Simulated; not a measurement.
# In2Ca4Al2, a composed functional: a self-consistent calculation at fixed positions

Program: an electronic-structure code (development build), plane waves with its own PAW datasets. The cell is a known structure type with other elements put in, at an estimated volume, with no exact symmetry. It was generated, and needn't be a real material.

## Input

Lengths are in Å, energies in eV and positions fractional. Keys for the starting density, mixing and convergence are left out.

```yaml
crystal:
  lattice:
    - [3.63104701, 0.02114115, 0.06788059]
    - [1.75505545, -10.18531923, 0.18165337]
    - [-0.09549736, 0.07265778, -5.00710062]
  atoms:
    - { symbol: In, position: [0.021117, 0.92185, 0.744502] }
    - { symbol: In, position: [0.97425, 0.087632, 0.243192] }
    - { symbol: Ca, position: [0.219017, 0.561766, 0.739923] }
    - { symbol: Ca, position: [0.761145, 0.434612, 0.244487] }
    - { symbol: Al, position: [0.812711, 0.395422, 0.761624] }
    - { symbol: Al, position: [0.200822, 0.598709, 0.250964] }
    - { symbol: Ca, position: [0.386008, 0.239393, 0.750497] }
    - { symbol: Ca, position: [0.627177, 0.758231, 0.249197] }
kpoints:
  mp_grid: { grid: [5, 2, 4], shift: [0.5, 0.0, 0.5] }
magnetization:
  spin_polarized: false
scf:
  occupations: { method: fermi_dirac, width: 0.0127 }
  lower_state_search: "off"
hamiltonian:
  pseudopotentials: { kind: paw }
  xc:
    exchange: { pbe: { weight: 1.0, kappa: 0.702, mu: 0.235 } }
    correlation: pbesol
basis:
  ecutwfc: 420
```

## Result

- Free energy: -19599.1848 eV per cell, -2449.8981 eV per atom (its zero depends on the PAW datasets)
- Energy extrapolated to zero smearing: -19599.1823 eV per cell
- Valence electrons: 72
- k-points at the start of the run: 20
- Spin: not polarised

Electrons near each atom are the smooth valence density's integral over a sphere (radii in Å: In 1.40, Ca 1.40, Al 1.40). The spheres may overlap, only waves up to 11 Å⁻¹ are summed, and the values aren't ionic charges.

| Atom | Electrons |
|---|---|
| In 1 | 11.42 |
| In 2 | 11.42 |
| Ca 3 | 9.02 |
| Ca 4 | 9.04 |
| Al 5 | 2.64 |
| Al 6 | 2.63 |
| Ca 7 | 8.77 |
| Ca 8 | 8.74 |

Long-wave Fourier components of the smooth valence density, as its integral over the cell times exp(-iG·r), in electrons:

| h k l | d, Å | Re | Im |
|---|---|---|---|
| 0 1 0 | 10.192 | 0.83 | -0.91 |
| 0 2 0 | 5.096 | 7.19 | -0.57 |
| 0 0 1 | 5.003 | 0.05 | -0.01 |
| 0 1 -1 | 4.544 | -0.80 | -1.15 |
| 0 1 1 | 4.440 | 1.08 | -0.35 |
| 0 2 -1 | 3.624 | 6.11 | -1.08 |
| 1 0 0 | 3.580 | 10.4 | 0.70 |
| 1 1 0 | 3.565 | 10.8 | 0.29 |
| 0 2 1 | 3.519 | -6.22 | 0.98 |
| 0 3 0 | 3.397 | -6.04 | -0.17 |
| 1 -1 0 | 3.218 | 12.9 | -0.02 |
| 1 2 0 | 3.184 | 9.06 | -1.23 |
| 1 1 -1 | 2.963 | 22.9 | -0.32 |
| 1 0 -1 | 2.957 | -19.9 | 0.24 |

This state isn't known to be the ground state.
